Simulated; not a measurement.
# La2Pd2K2O6, a composed functional: a self-consistent calculation at fixed positions

Program: an electronic-structure code (development build), plane waves with its own PAW datasets. The cell is a slab in vacuum. It was generated, and needn't be a real material.

## Input

Lengths are in Å, energies in eV and positions fractional. Keys for the starting density, mixing and convergence are left out.

```yaml
crystal:
  lattice:
    - [7.374642, 0.0, 0.0]
    - [-0.078974, 3.978622, 0.0]
    - [0.0, 0.0, 21.72965596]
  atoms:
    - { symbol: La, position: [0.022944, 0.589446, 0.49177753] }
    - { symbol: La, position: [0.288577, 0.04957, 0.6032268] }
    - { symbol: Pd, position: [0.26455, 0.078745, 0.40677413] }
    - { symbol: Pd, position: [0.795898, 0.064143, 0.39117048] }
    - { symbol: K, position: [0.759317, 0.092375, 0.60882952] }
    - { symbol: K, position: [0.534821, 0.567866, 0.48374557] }
    - { symbol: O, position: [0.054658, 0.594592, 0.59921284] }
    - { symbol: O, position: [0.230937, 0.084578, 0.50092664] }
    - { symbol: O, position: [0.83846, 0.542545, 0.3915248] }
    - { symbol: O, position: [0.249541, 0.55086, 0.40323501] }
    - { symbol: O, position: [0.830532, 0.074194, 0.4874764] }
    - { symbol: O, position: [0.510812, 0.559519, 0.60443697] }
kpoints:
  mp_grid: { grid: [3, 5, 1], shift: [0.5, 0.5, 0.0] }
magnetization:
  spin_polarized: false
scf:
  occupations: { method: methfessel_paxton, width: 0.0478 }
  lower_state_search: "off"
hamiltonian:
  pseudopotentials: { kind: paw }
  xc: { exchange: r2scan, correlation: pbe }
efield:
  axis: 3
  dipole_correction: true
basis:
  ecutwfc: 500
```

## Result

- Free energy: -32999.7622 eV per cell, -2749.9802 eV per atom (its zero depends on the PAW datasets)
- Energy extrapolated to zero smearing: -32999.7611 eV per cell
- Valence electrons: 112
- k-points at the start of the run: 8
- Spin: not polarised

Electrons near each atom are the smooth valence density's integral over a sphere (radii in Å: La 1.40, Pd 1.40, K 1.40, O 0.95). The spheres may overlap, only waves up to 11 Å⁻¹ are summed, and the values aren't ionic charges.

| Atom | Electrons |
|---|---|
| La 1 | 8.26 |
| La 2 | 8.17 |
| Pd 3 | 17.42 |
| Pd 4 | 17.28 |
| K 5 | 7.87 |
| K 6 | 7.89 |
| O 7 | 5.64 |
| O 8 | 5.72 |
| O 9 | 5.64 |
| O 10 | 5.68 |
| O 11 | 5.64 |
| O 12 | 5.60 |

Long-wave Fourier components of the smooth valence density, as its integral over the cell times exp(-iG·r), in electrons:

| h k l | d, Å | Re | Im |
|---|---|---|---|
| 0 0 1 | 21.730 | -94.8 | -11.0 |
| 0 0 2 | 10.865 | 51.5 | 18.5 |
| 1 0 0 | 7.373 | 8.95 | -4.03 |
| 0 0 3 | 7.243 | -2.12 | -20.2 |
| 1 0 1 | 6.982 | -5.61 | -0.74 |
| 1 0 -1 | 6.982 | -10.1 | 9.90 |
| 1 0 2 | 6.101 | 2.61 | 2.24 |
| 1 0 -2 | 6.101 | 7.64 | -13.3 |
| 0 0 4 | 5.432 | -32.2 | 16.1 |
| 1 0 3 | 5.167 | -1.64 | -0.85 |
| 1 0 -3 | 5.167 | -2.30 | 11.5 |
| 1 0 4 | 4.373 | 2.55 | -1.16 |
| 1 0 -4 | 4.373 | -3.03 | -4.36 |
| 0 0 5 | 4.346 | 39.8 | -8.25 |

This state isn't known to be the ground state.
